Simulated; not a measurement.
# Si4Mg8O16, r2SCAN: a self-consistent calculation at fixed positions

Program: an electronic-structure code (development build), plane waves with its own PAW datasets. The cell is strained, with displaced atoms. It was generated, and needn't be a real material.

## Input

Lengths are in Å, energies in eV and positions fractional. Keys for the starting density, mixing and convergence are left out.

```yaml
crystal:
  lattice:
    - [-3.667344, 7.728611, 3.992104]
    - [3.925087, -0.010759, 4.271365]
    - [3.817105, 3.890575, 0.097223]
  atoms:
    - { symbol: Si, position: [0.064025, 0.183695, 0.116845] }
    - { symbol: Si, position: [0.566146, 0.660791, 0.114936] }
    - { symbol: Si, position: [0.430577, 0.327092, 0.844508] }
    - { symbol: Si, position: [0.92187, 0.826227, 0.897309] }
    - { symbol: Mg, position: [0.262794, 0.718032, 0.515618] }
    - { symbol: Mg, position: [0.751813, 0.249676, 0.485432] }
    - { symbol: Mg, position: [0.01094, 0.488128, 0.499741] }
    - { symbol: Mg, position: [0.502909, 0.000919, 0.484138] }
    - { symbol: Mg, position: [0.246806, 0.747778, 0.993845] }
    - { symbol: Mg, position: [0.759711, 0.251415, 0.98241] }
    - { symbol: Mg, position: [0.239215, 0.273461, 0.478221] }
    - { symbol: Mg, position: [0.743606, 0.753328, 0.475692] }
    - { symbol: O, position: [0.120014, 0.359642, 0.261065] }
    - { symbol: O, position: [0.62446, 0.869215, 0.242288] }
    - { symbol: O, position: [0.111433, 0.884445, 0.757168] }
    - { symbol: O, position: [0.608379, 0.3444, 0.78315] }
    - { symbol: O, position: [0.1112, 0.361223, 0.749966] }
    - { symbol: O, position: [0.610554, 0.871862, 0.76306] }
    - { symbol: O, position: [0.398419, 0.625113, 0.713367] }
    - { symbol: O, position: [0.871435, 0.102956, 0.760351] }
    - { symbol: O, position: [0.375773, 0.60681, 0.285075] }
    - { symbol: O, position: [0.875659, 0.139617, 0.248506] }
    - { symbol: O, position: [0.376254, 0.116997, 0.770899] }
    - { symbol: O, position: [0.889278, 0.663271, 0.715598] }
    - { symbol: O, position: [0.134196, 0.886719, 0.254921] }
    - { symbol: O, position: [0.637223, 0.39943, 0.262564] }
    - { symbol: O, position: [0.373571, 0.120242, 0.225573] }
    - { symbol: O, position: [0.870405, 0.609008, 0.22194] }
kpoints:
  mp_grid: { grid: [2, 4, 4], shift: [0.0, 0.0, 0.0] }
magnetization:
  spin_polarized: false
scf:
  occupations: { method: fermi_dirac }
  lower_state_search: "off"
hamiltonian:
  pseudopotentials: { kind: paw }
  xc: r2scan
basis:
  ecutwfc: 500
```

## Result

- Free energy: -27099.2857 eV per cell, -967.8316 eV per atom (its zero depends on the PAW datasets)
- Energy extrapolated to zero smearing: -27099.2857 eV per cell
- Valence electrons: 192
- k-points at the start of the run: 20
- Spin: not polarised

Electrons near each atom are the smooth valence density's integral over a sphere (radii in Å: Si 1.40, Mg 1.40, O 0.95). The spheres may overlap, only waves up to 11 Å⁻¹ are summed, and the values aren't ionic charges.

| Atom | Electrons |
|---|---|
| Si 1 | 6.16 |
| Si 2 | 6.59 |
| Si 3 | 7.41 |
| Si 4 | 7.60 |
| Mg 5 | 10.79 |
| Mg 6 | 10.97 |
| Mg 7 | 10.74 |
| Mg 8 | 10.35 |
| Mg 9 | 9.96 |
| Mg 10 | 10.29 |
| Mg 11 | 10.73 |
| Mg 12 | 10.17 |
| O 13 | 5.99 |
| O 14 | 5.93 |
| O 15 | 5.92 |
| O 16 | 5.98 |
| O 17 | 6.04 |
| O 18 | 5.97 |
| O 19 | 6.04 |
| O 20 | 6.07 |
| O 21 | 6.00 |
| O 22 | 6.00 |
| O 23 | 5.96 |
| O 24 | 5.87 |
| O 25 | 5.90 |
| O 26 | 6.03 |
| O 27 | 5.90 |
| O 28 | 6.05 |

Long-wave Fourier components of the smooth valence density, as the integral over the cell of the density times exp(-iG·r), in electrons:

| h k l | d, Å | Re | Im |
|---|---|---|---|
| 1 0 0 | 8.868 | -0.05 | 0.32 |
| 0 1 0 | 5.027 | -1.05 | -1.40 |
| 0 1 1 | 4.702 | 4.29 | 1.17 |
| 1 0 1 | 4.694 | 2.13 | 2.46 |
| 1 -1 0 | 4.642 | -23.8 | 6.23 |
| 1 1 1 | 4.628 | 19.1 | 2.42 |
| 0 0 1 | 4.481 | -26.6 | -1.86 |
| 2 0 0 | 4.434 | -22.6 | -0.61 |
| 1 1 0 | 4.147 | 0.06 | -0.53 |
| 2 0 1 | 3.880 | -1.21 | 8.25 |
| 1 -1 -1 | 3.802 | 0.00 | -7.38 |
| 2 1 1 | 3.686 | 1.41 | -3.73 |
| 2 -1 0 | 3.565 | 2.60 | -0.20 |
| 1 0 -1 | 3.544 | -0.51 | 2.15 |

This state isn't known to be the ground state.
